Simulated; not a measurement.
# F6CdPd, r2SCAN: a self-consistent calculation at fixed positions

Program: an electronic-structure code (development build), plane waves with its own PAW datasets. The cell matches entry 1537401 of the Crystallography Open Database, at 0.980 times its volume per atom.

## Input

Lengths are in Å, energies in eV and positions fractional. Keys for the starting density, mixing and convergence are left out.

```yaml
crystal:
  lattice:
    - [5.045367, 0.0, 0.0]
    - [-2.522683, 4.369417, 0.0]
    - [-2.522683, 1.456472, 4.763968]
  atoms:
    - { symbol: F, position: [0.25, 0.083, 0.751] }
    - { symbol: F, position: [0.917, 0.416, 0.751] }
    - { symbol: F, position: [0.584, 0.75, 0.751] }
    - { symbol: F, position: [0.75, 0.917, 0.249] }
    - { symbol: F, position: [0.083, 0.584, 0.249] }
    - { symbol: F, position: [0.416, 0.25, 0.249] }
    - { symbol: Cd, position: [0.5, 0.5, 0.5] }
    - { symbol: Pd, position: [0.0, 0.0, 0.0] }
kpoints:
  mp_grid: { grid: [4, 4, 4], shift: [0.0, 0.0, 0.0] }
magnetization:
  spin_polarized: false
scf:
  occupations: { method: fermi_dirac, width: 0.0656 }
  lower_state_search: "off"
hamiltonian:
  pseudopotentials: { kind: paw }
  xc: r2scan
basis:
  ecutwfc: 500
```

## Result

- Free energy: -20108.4860 eV per cell, -2513.5607 eV per atom (its zero depends on the PAW datasets)
- Energy extrapolated to zero smearing: -20108.4859 eV per cell
- Valence electrons: 80
- k-points at the start of the run: 14
- Spin: not polarised

Electrons near each atom are the smooth valence density's integral over a sphere (radii in Å: F 0.96, Cd 1.40, Pd 1.40). The spheres may overlap, only waves up to 11 Å⁻¹ are summed, and the values aren't ionic charges.

| Atom | Electrons |
|---|---|
| F 1 | 6.68 |
| F 2 | 6.68 |
| F 3 | 6.68 |
| F 4 | 6.68 |
| F 5 | 6.68 |
| F 6 | 6.68 |
| Cd 7 | 19.08 |
| Pd 8 | 17.09 |

Long-wave Fourier components of the smooth valence density, as its integral over the cell times exp(-iG·r), in electrons:

| h k l | d, Å | Re | Im |
|---|---|---|---|
| 0 0 1 | 4.764 | -1.81 | 0.00 |
| 1 -1 -1 | 4.178 | -2.06 | 0.00 |
| 0 1 0 | 4.178 | -2.06 | 0.00 |
| 1 0 0 | 4.178 | -2.06 | 0.00 |
| 0 1 1 | 3.728 | 28.0 | 0.00 |
| 1 0 -1 | 3.728 | 28.0 | 0.00 |
| 1 -1 0 | 3.728 | 28.0 | 0.00 |
| 1 -1 -2 | 2.766 | 23.3 | 0.00 |
| 0 1 -1 | 2.766 | 23.3 | 0.00 |
| 1 0 1 | 2.766 | 23.3 | 0.00 |
| 1 -2 -1 | 2.523 | 6.99 | 0.00 |
| 1 1 0 | 2.523 | 6.99 | 0.00 |
| 2 -1 -1 | 2.523 | 6.99 | 0.00 |
| 0 1 2 | 2.392 | -2.14 | 0.00 |

This state isn't known to be the ground state.
